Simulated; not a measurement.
# LiBiF6, r2SCAN: a self-consistent calculation at fixed positions

Program: an electronic-structure code (development build), plane waves with its own PAW datasets. The cell matches entry 1527496 of the Crystallography Open Database, at 1.032 times its volume per atom.

## Input

Lengths are in Å, energies in eV and positions fractional. Keys for the starting density, mixing and convergence are left out.

```yaml
crystal:
  lattice:
    - [2.6179294, 1.51146642, 4.71270748]
    - [-2.6179294, 1.51146642, 4.71270748]
    - [0.0, -3.02292273, 4.71270748]
  atoms:
    - { symbol: Li, position: [0.5, 0.5, 0.5] }
    - { symbol: Bi, position: [0.0, 0.0, 0.0] }
    - { symbol: F, position: [0.399, 0.815, 0.026] }
    - { symbol: F, position: [0.026, 0.399, 0.815] }
    - { symbol: F, position: [0.815, 0.026, 0.399] }
    - { symbol: F, position: [0.601, 0.185, 0.974] }
    - { symbol: F, position: [0.974, 0.601, 0.185] }
    - { symbol: F, position: [0.185, 0.974, 0.601] }
kpoints:
  mp_grid: { grid: [4, 4, 4], shift: [0.0, 0.0, 0.0] }
magnetization:
  spin_polarized: false
scf:
  occupations: { method: methfessel_paxton, width: 0.0116 }
  lower_state_search: "off"
hamiltonian:
  pseudopotentials: { kind: paw }
  xc: r2scan
basis:
  ecutwfc: 500
```

## Result

- Free energy: -17474.7112 eV per cell, -2184.3389 eV per atom (its zero depends on the PAW datasets)
- Energy extrapolated to zero smearing: -17474.7112 eV per cell
- Valence electrons: 60
- k-points at the start of the run: 14
- Spin: not polarised

Electrons near each atom are the smooth valence density's integral over a sphere (radii in Å: Li 1.40, Bi 1.40, F 0.96). The spheres may overlap, only waves up to 11 Å⁻¹ are summed, and the values aren't ionic charges.

| Atom | Electrons |
|---|---|
| Li 1 | 2.27 |
| Bi 2 | 13.93 |
| F 3 | 6.77 |
| F 4 | 6.77 |
| F 5 | 6.77 |
| F 6 | 6.77 |
| F 7 | 6.77 |
| F 8 | 6.77 |

Long-wave Fourier components of the smooth valence density, as its integral over the cell times exp(-iG·r), in electrons:

| h k l | d, Å | Re | Im |
|---|---|---|---|
| 1 1 1 | 4.713 | 11.0 | 0.00 |
| 0 0 1 | 4.318 | 15.5 | 0.00 |
| 0 1 0 | 4.318 | 15.5 | 0.00 |
| 1 0 0 | 4.318 | 15.5 | 0.00 |
| 0 1 1 | 3.817 | 9.82 | 0.00 |
| 1 0 1 | 3.817 | 9.82 | 0.00 |
| 1 1 0 | 3.817 | 9.82 | 0.00 |
| 1 1 2 | 2.788 | 11.0 | 0.00 |
| 2 1 1 | 2.788 | 11.0 | 0.00 |
| 1 2 1 | 2.788 | 11.0 | 0.00 |
| 0 1 -1 | 2.618 | -4.97 | 0.00 |
| 1 0 -1 | 2.618 | -4.97 | 0.00 |
| 1 -1 0 | 2.618 | -4.97 | 0.00 |
| 1 2 2 | 2.399 | -1.34 | 0.00 |

This state isn't known to be the ground state.
